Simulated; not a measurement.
# Na2Se4Sb2, PBE: a self-consistent calculation at fixed positions

Program: an electronic-structure code (development build), plane waves with its own PAW datasets. The cell is a known structure type with other elements put in, at an estimated volume. It was generated, and needn't be a real material.

## Input

Lengths are in Å, energies in eV and positions fractional. Keys for the starting density, mixing and convergence are left out.

```yaml
crystal:
  lattice:
    - [6.08817, 0.0, 0.0]
    - [-0.007438, 6.085036, 0.0]
    - [-2.841717, -2.847473, 5.896447]
  atoms:
    - { symbol: Na, position: [0.3684, 0.6338, 0.7495] }
    - { symbol: Na, position: [0.6316, 0.3662, 0.2505] }
    - { symbol: Se, position: [0.3091, 0.1319, 0.7399] }
    - { symbol: Se, position: [0.6909, 0.8681, 0.2601] }
    - { symbol: Sb, position: [0.10271, 0.89721, 0.25] }
    - { symbol: Sb, position: [0.89729, 0.10279, 0.75] }
    - { symbol: Se, position: [0.1319, 0.3093, 0.2406] }
    - { symbol: Se, position: [0.8681, 0.6907, 0.7594] }
kpoints:
  mp_grid: { grid: [4, 4, 3], shift: [0.5, 0.0, 0.5] }
magnetization:
  spin_polarized: false
scf:
  occupations: { method: fermi_dirac }
  lower_state_search: "off"
hamiltonian:
  pseudopotentials: { kind: paw }
  xc: pbe
basis:
  ecutwfc: 420
```

## Result

- Free energy: -37823.1956 eV per cell, -4727.8994 eV per atom (its zero depends on the PAW datasets)
- Energy extrapolated to zero smearing: -37823.1950 eV per cell
- Valence electrons: 112
- k-points at the start of the run: 24
- Spin: not polarised

Electrons near each atom are the smooth valence density's integral over a sphere (radii in Å: Na 1.40, Se 1.40, Sb 1.40). The spheres may overlap, only waves up to 11 Å⁻¹ are summed, and the values aren't ionic charges.

| Atom | Electrons |
|---|---|
| Na 1 | 8.24 |
| Na 2 | 8.24 |
| Se 3 | 15.04 |
| Se 4 | 15.04 |
| Sb 5 | 13.01 |
| Sb 6 | 13.01 |
| Se 7 | 15.04 |
| Se 8 | 15.04 |

Long-wave Fourier components of the smooth valence density, as the integral over the cell of the density times exp(-iG·r), in electrons:

| h k l | d, Å | Re | Im |
|---|---|---|---|
| 0 0 1 | 5.896 | -0.18 | 0.00 |
| 1 0 0 | 5.483 | 17.7 | 0.00 |
| 0 1 0 | 5.480 | 17.9 | 0.00 |
| 1 0 -1 | 5.335 | -0.61 | 0.00 |
| 0 1 -1 | 5.334 | 0.78 | 0.00 |
| 1 -1 0 | 4.306 | 27.8 | 0.00 |
| 1 1 -1 | 4.296 | -0.18 | 0.00 |
| 1 1 0 | 3.553 | -10.8 | 0.00 |
| 1 -1 1 | 3.478 | 9.73 | 0.00 |
| 1 -1 -1 | 3.477 | -9.81 | 0.00 |
| 1 1 -2 | 3.397 | 12.3 | 0.00 |
| 1 0 1 | 3.354 | 4.69 | 0.00 |
| 0 1 1 | 3.352 | -4.79 | 0.00 |
| 0 1 -2 | 3.253 | -8.30 | 0.00 |

This state isn't known to be the ground state.
